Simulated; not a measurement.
# MgN2Be2, PBE: a self-consistent calculation at fixed positions

Program: an electronic-structure code (development build), plane waves with its own PAW datasets. The cell is a crystal's, with a point defect. It was generated, and needn't be a real material.

## Input

Lengths are in Å, energies in eV and positions fractional. Keys for the starting density, mixing and convergence are left out.

```yaml
crystal:
  lattice:
    - [1.499519, 2.593328, -0.008501]
    - [-1.491926, 2.588945, -0.01174]
    - [0.005576, -0.020119, 5.121232]
  atoms:
    - { symbol: Mg, position: [0.003166, 0.99661, 0.006662] }
    - { symbol: "N", position: [0.335502, 0.330253, 0.284868] }
    - { symbol: Be, position: [0.68721, 0.639898, 0.737979] }
    - { symbol: Be, position: [0.31643, 0.328205, 0.621916] }
    - { symbol: "N", position: [0.65378, 0.648774, 0.391878] }
kpoints:
  mp_grid: { grid: [7, 7, 4], shift: [0.0, 0.5, 0.0] }
magnetization:
  spin_polarized: false
scf:
  occupations: { method: gaussian, width: 0.0787 }
  lower_state_search: "off"
hamiltonian:
  pseudopotentials: { kind: paw }
  xc: pbe
basis:
  ecutwfc: 420
```

## Result

- Free energy: -2869.7439 eV per cell, -573.9488 eV per atom (its zero depends on the PAW datasets)
- Energy extrapolated to zero smearing: -2869.7403 eV per cell
- Valence electrons: 24
- k-points at the start of the run: 99
- Spin: not polarised

Electrons near each atom are the smooth valence density's integral over a sphere (radii in Å: Mg 1.40, N 1.02, Be 1.31). The spheres may overlap, only waves up to 11 Å⁻¹ are summed, and the values aren't ionic charges.

| Atom | Electrons |
|---|---|
| Mg 1 | 9.66 |
| N 2 | 4.85 |
| Be 3 | 3.11 |
| Be 4 | 3.12 |
| N 5 | 4.76 |

Long-wave Fourier components of the smooth valence density, as the integral over the cell of the density times exp(-iG·r), in electrons:

| h k l | d, Å | Re | Im |
|---|---|---|---|
| 0 0 1 | 5.121 | 3.34 | -4.85 |
| 1 0 0 | 2.594 | 3.21 | -0.25 |
| 1 1 0 | 2.591 | 3.73 | -0.23 |
| 0 1 0 | 2.587 | 3.03 | -0.13 |
| 0 0 2 | 2.561 | 4.07 | 3.03 |
| 1 1 -1 | 2.319 | 6.48 | -0.03 |
| 1 0 -1 | 2.316 | 8.61 | -2.87 |
| 0 1 -1 | 2.315 | 8.70 | -2.43 |
| 1 0 1 | 2.312 | 6.74 | 0.65 |
| 1 1 1 | 2.305 | 7.99 | 2.59 |
| 0 1 1 | 2.304 | 6.75 | 0.80 |
| 1 1 -2 | 1.829 | 5.13 | -0.28 |
| 0 1 -2 | 1.825 | 6.60 | 3.45 |
| 1 0 -2 | 1.824 | 6.68 | 3.19 |

This state isn't known to be the ground state.
